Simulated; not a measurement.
# Os3Y3Ge2Ni, PBE: a self-consistent calculation at fixed positions

Program: an electronic-structure code (development build), plane waves with its own PAW datasets. The cell is a known structure type with other elements put in, then strained and with its atoms displaced. It was generated, and needn't be a real material.

## Input

Lengths are in Å, energies in eV and positions fractional. Keys for the starting density, mixing and convergence are left out.

```yaml
crystal:
  lattice:
    - [3.497197, 6.104743, -0.018721]
    - [-3.480549, 6.095131, -0.010879]
    - [-0.004691, -0.010223, 4.189692]
  atoms:
    - { symbol: Os, position: [0.265725, 0.760476, 0.544492] }
    - { symbol: Os, position: [0.785725, 0.950641, 0.508054] }
    - { symbol: Os, position: [0.030103, 0.214728, 0.511788] }
    - { symbol: "Y", position: [0.597101, 0.414801, 0.016013] }
    - { symbol: "Y", position: [0.40822, 0.030062, 0.997029] }
    - { symbol: "Y", position: [0.988595, 0.597468, 0.007686] }
    - { symbol: Ge, position: [0.28141, 0.374245, 0.4937] }
    - { symbol: Ge, position: [0.695044, 0.642335, 0.518604] }
    - { symbol: Ni, position: [0.966629, 0.010563, 0.98994] }
kpoints:
  mp_grid: { grid: [3, 3, 4], shift: [0.5, 0.5, 0.5] }
magnetization:
  spin_polarized: false
scf:
  occupations: { method: fermi_dirac }
  lower_state_search: "off"
hamiltonian:
  pseudopotentials: { kind: paw }
  xc: pbe
basis:
  ecutwfc: 420
```

## Result

- Free energy: -60131.3162 eV per cell, -6681.2574 eV per atom (its zero depends on the PAW datasets)
- Energy extrapolated to zero smearing: -60131.1580 eV per cell
- Valence electrons: 127
- k-points at the start of the run: 18
- Spin: not polarised

Electrons near each atom are the smooth valence density's integral over a sphere (radii in Å: Os 1.40, Y 1.40, Ge 1.40, Ni 1.38). The spheres may overlap, only waves up to 11 Å⁻¹ are summed, and the values aren't ionic charges.

| Atom | Electrons |
|---|---|
| Os 1 | 14.61 |
| Os 2 | 14.70 |
| Os 3 | 14.70 |
| Y 4 | 8.89 |
| Y 5 | 8.88 |
| Y 6 | 9.02 |
| Ge 7 | 13.19 |
| Ge 8 | 13.25 |
| Ni 9 | 17.68 |

Long-wave Fourier components of the smooth valence density, as its integral over the cell times exp(-iG·r), in electrons:

| h k l | d, Å | Re | Im |
|---|---|---|---|
| 1 1 0 | 6.100 | 8.83 | 0.32 |
| 1 0 0 | 6.064 | 19.1 | 0.97 |
| 0 1 0 | 6.050 | 10.9 | 3.23 |
| 0 0 1 | 4.190 | -20.6 | 5.68 |
| 2 1 0 | 3.518 | 12.0 | -0.25 |
| 1 2 0 | 3.509 | 14.2 | 8.12 |
| 1 -1 0 | 3.489 | 25.0 | 11.5 |
| 1 1 -1 | 3.461 | 9.42 | 1.47 |
| 1 0 -1 | 3.454 | 3.19 | 4.57 |
| 1 1 1 | 3.446 | 13.7 | 7.12 |
| 0 1 -1 | 3.445 | 14.9 | -7.54 |
| 0 1 1 | 3.444 | 7.73 | -3.20 |
| 1 0 1 | 3.440 | 5.54 | 7.05 |
| 2 2 0 | 3.050 | 7.00 | -3.48 |

This state isn't known to be the ground state.
